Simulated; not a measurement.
# Ge2Gd2Ti2Sc2Cu4Ga2, r2SCAN: a self-consistent calculation at fixed positions

Program: an electronic-structure code (development build), plane waves with its own PAW datasets. The cell is a stack of two films. It was generated, and needn't be a real material.

## Input

Lengths are in Å, energies in eV and positions fractional. Keys for the starting density, mixing and convergence are left out.

```yaml
crystal:
  lattice:
    - [4.341158, 0.047869, 0.040198]
    - [-0.047869, -4.330887, -0.064182]
    - [0.139546, 0.222803, 14.798958]
  atoms:
    - { symbol: Ge, position: [0.344993, 0.51109, 0.128374] }
    - { symbol: Ge, position: [0.347425, 0.510351, 0.367011] }
    - { symbol: Gd, position: [0.854814, 0.003821, 0.413138] }
    - { symbol: Gd, position: [0.835632, 0.019327, 0.075899] }
    - { symbol: Ti, position: [0.346484, 0.010287, 0.243765] }
    - { symbol: Ti, position: [0.841658, 0.51275, 0.246091] }
    - { symbol: Sc, position: [0.491271, 0.080835, 0.696393] }
    - { symbol: Sc, position: [0.996738, 0.575541, 0.92344] }
    - { symbol: Cu, position: [0.508157, 0.572294, 0.582727] }
    - { symbol: Cu, position: [0.004788, 0.086806, 0.810353] }
    - { symbol: Cu, position: [0.985759, 0.084068, 0.58545] }
    - { symbol: Cu, position: [0.496493, 0.589458, 0.809756] }
    - { symbol: Ga, position: [0.007897, 0.577711, 0.698625] }
    - { symbol: Ga, position: [0.494497, 0.078001, 0.921236] }
kpoints:
  mp_grid: { grid: [4, 4, 2], shift: [0.5, 0.5, 0.5] }
magnetization:
  spin_polarized: false
scf:
  occupations: { method: fermi_dirac }
  lower_state_search: standard
hamiltonian:
  pseudopotentials: { kind: paw }
  xc: r2scan
basis:
  ecutwfc: 500
```

## Result

- Free energy: -70681.4609 eV per cell, -5048.6758 eV per atom (its zero depends on the PAW datasets)
- Energy extrapolated to zero smearing: -70681.2161 eV per cell
- Valence electrons: 212
- k-points at the start of the run: 16
- Spin: not polarised

Electrons near each atom are the smooth valence density's integral over a sphere (radii in Å: Ge 1.40, Gd 1.40, Ti 1.40, Sc 1.40, Cu 1.40, Ga 1.40). The spheres may overlap, only waves up to 11 Å⁻¹ are summed, and the values aren't ionic charges.

| Atom | Electrons |
|---|---|
| Ge 1 | 13.04 |
| Ge 2 | 13.03 |
| Gd 3 | 15.86 |
| Gd 4 | 15.92 |
| Ti 5 | 10.69 |
| Ti 6 | 10.68 |
| Sc 7 | 9.53 |
| Sc 8 | 9.46 |
| Cu 9 | 18.24 |
| Cu 10 | 18.56 |
| Cu 11 | 18.44 |
| Cu 12 | 18.57 |
| Ga 13 | 11.99 |
| Ga 14 | 12.08 |

Long-wave Fourier components of the smooth valence density, as its integral over the cell times exp(-iG·r), in electrons:

| h k l | d, Å | Re | Im |
|---|---|---|---|
| 0 0 1 | 14.792 | -3.84 | 26.4 |
| 0 0 2 | 7.396 | -20.5 | -2.25 |
| 0 0 3 | 4.931 | -10.1 | 4.38 |
| 1 0 0 | 4.340 | 1.61 | 3.66 |
| 0 1 0 | 4.329 | 3.33 | -1.40 |
| 0 1 -1 | 4.188 | 3.30 | -4.30 |
| 1 0 1 | 4.185 | -6.13 | 2.39 |
| 1 0 -1 | 4.144 | -1.61 | -5.14 |
| 0 1 1 | 4.122 | 4.14 | 0.89 |
| 0 1 -2 | 3.785 | 17.2 | -8.00 |
| 1 0 2 | 3.773 | 5.92 | 11.7 |
| 1 0 -2 | 3.714 | 2.19 | 16.4 |
| 0 0 4 | 3.698 | -32.5 | -26.4 |
| 0 1 2 | 3.689 | 16.5 | 1.14 |

This state isn't known to be the ground state.
